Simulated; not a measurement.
# In2LiRu, PBE: a self-consistent calculation at fixed positions

Program: an electronic-structure code (development build), plane waves with its own PAW datasets. The cell is strained, with displaced atoms. It was generated, and needn't be a real material.

## Input

Lengths are in Å, energies in eV and positions fractional. Keys for the starting density, mixing and convergence are left out.

```yaml
crystal:
  lattice:
    - [-0.044846, 3.342867, 3.241595]
    - [3.190871, -0.007259, 3.204008]
    - [3.180153, 3.294562, 0.003459]
  atoms:
    - { symbol: In, position: [0.35844, 0.213157, 0.241758] }
    - { symbol: In, position: [0.730032, 0.765319, 0.780609] }
    - { symbol: Li, position: [0.97472, 0.038261, 0.984571] }
    - { symbol: Ru, position: [0.478634, 0.528343, 0.578216] }
kpoints:
  mp_grid: { grid: [5, 5, 5], shift: [0.0, 0.5, 0.0] }
magnetization:
  spin_polarized: false
scf:
  occupations: { method: fermi_dirac }
  lower_state_search: "off"
hamiltonian:
  pseudopotentials: { kind: paw }
  xc: pbe
basis:
  ecutwfc: 420
```

## Result

- Free energy: -17278.6303 eV per cell, -4319.6576 eV per atom (its zero depends on the PAW datasets)
- Energy extrapolated to zero smearing: -17278.5977 eV per cell
- Valence electrons: 45
- k-points at the start of the run: 63
- Spin: not polarised

Electrons near each atom are the smooth valence density's integral over a sphere (radii in Å: In 1.40, Li 1.40, Ru 1.40). The spheres may overlap, only waves up to 11 Å⁻¹ are summed, and the values aren't ionic charges.

| Atom | Electrons |
|---|---|
| In 1 | 11.72 |
| In 2 | 11.65 |
| Li 3 | 3.02 |
| Ru 4 | 15.24 |

Long-wave Fourier components of the smooth valence density, as its integral over the cell times exp(-iG·r), in electrons:

| h k l | d, Å | Re | Im |
|---|---|---|---|
| 1 0 0 | 3.802 | -16.3 | 0.72 |
| 0 1 0 | 3.744 | -6.40 | 1.76 |
| 1 1 1 | 3.732 | -5.78 | 5.39 |
| 0 0 1 | 3.729 | -5.86 | 5.56 |
| 1 0 1 | 3.322 | -3.00 | 2.19 |
| 1 1 0 | 3.221 | -2.98 | 2.65 |
| 0 1 1 | 3.208 | -5.37 | -6.68 |
| 1 -1 0 | 2.327 | 17.5 | -0.47 |
| 2 1 1 | 2.327 | 16.7 | -7.88 |
| 0 1 -1 | 2.298 | 19.5 | 3.21 |
| 1 1 2 | 2.288 | 15.8 | -9.73 |
| 1 0 -1 | 2.285 | 16.9 | 2.21 |
| 1 2 1 | 2.261 | 17.6 | -7.24 |
| 2 0 1 | 2.009 | 0.59 | -1.65 |

This state isn't known to be the ground state.
